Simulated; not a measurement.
# Er2Ge2Ti2, ωPBEh: a self-consistent calculation at fixed positions

Program: an electronic-structure code (development build), plane waves with its own PAW datasets. The cell matches entry 1526900 of the Crystallography Open Database, at 0.987 times its volume per atom.

## Input

Lengths are in Å, energies in eV and positions fractional. Keys for the starting density, mixing and convergence are left out.

```yaml
crystal:
  lattice:
    - [3.98398088, 0.0, 0.0]
    - [0.0, 3.98398088, 0.0]
    - [0.0, 0.0, 7.49000354]
  atoms:
    - { symbol: Er, position: [0.25, 0.25, 0.657] }
    - { symbol: Er, position: [0.75, 0.75, 0.343] }
    - { symbol: Ge, position: [0.25, 0.25, 0.254] }
    - { symbol: Ge, position: [0.75, 0.75, 0.746] }
    - { symbol: Ti, position: [0.75, 0.25, 0.0] }
    - { symbol: Ti, position: [0.25, 0.75, 0.0] }
kpoints:
  mp_grid: { grid: [3, 3, 1], shift: [0, 0, 0] }
magnetization:
  spin_polarized: false
scf:
  occupations: { method: fermi_dirac, width: 0.0145 }
hamiltonian:
  pseudopotentials: { kind: paw }
  xc: wpbeh
basis:
  ecutwfc: 420
```

## Result

The hybrid ran on the mesh above. Its free energy and density were then corrected to a 5×5×3 mesh, by adding the change that a PBE run showed between the two meshes.

- Free energy: -37745.8644 eV per cell, -6290.9774 eV per atom (its zero depends on the PAW datasets)
- Valence electrons: 96
- Spin: not polarised

Electrons near each atom are the smooth valence density's integral over a sphere (radii in Å: Er 1.40, Ge 1.40, Ti 1.40). The spheres may overlap, only waves up to 11 Å⁻¹ are summed, and the values aren't ionic charges.

| Atom | Electrons |
|---|---|
| Er 1 | 20.13 |
| Er 2 | 20.13 |
| Ge 3 | 13.23 |
| Ge 4 | 13.23 |
| Ti 5 | 10.87 |
| Ti 6 | 10.87 |

Long-wave Fourier components of the smooth valence density, as its integral over the cell times exp(-iG·r), in electrons:

| h k l | d, Å | Re | Im |
|---|---|---|---|
| 0 0 1 | 7.490 | -1.10 | 0.00 |
| 0 0 2 | 3.745 | -17.9 | 0.00 |
| 0 1 1 | 3.517 | 5.60 | 0.00 |
| 0 1 -1 | 3.517 | -5.60 | 0.00 |
| 1 0 1 | 3.517 | 5.60 | 0.00 |
| 1 0 -1 | 3.517 | -5.60 | 0.00 |
| 1 1 0 | 2.817 | -33.2 | 0.00 |
| 1 -1 0 | 2.817 | 33.3 | 0.00 |
| 0 1 2 | 2.729 | -24.1 | 0.00 |
| 0 1 -2 | 2.729 | 24.1 | 0.00 |
| 1 0 2 | 2.729 | -24.1 | 0.00 |
| 1 0 -2 | 2.729 | 24.1 | 0.00 |
| 1 1 1 | 2.637 | 28.1 | 0.00 |
| 1 1 -1 | 2.637 | 28.1 | 0.00 |

A later search on this cell and these settings reached a lower state, so the state above isn't the ground state.
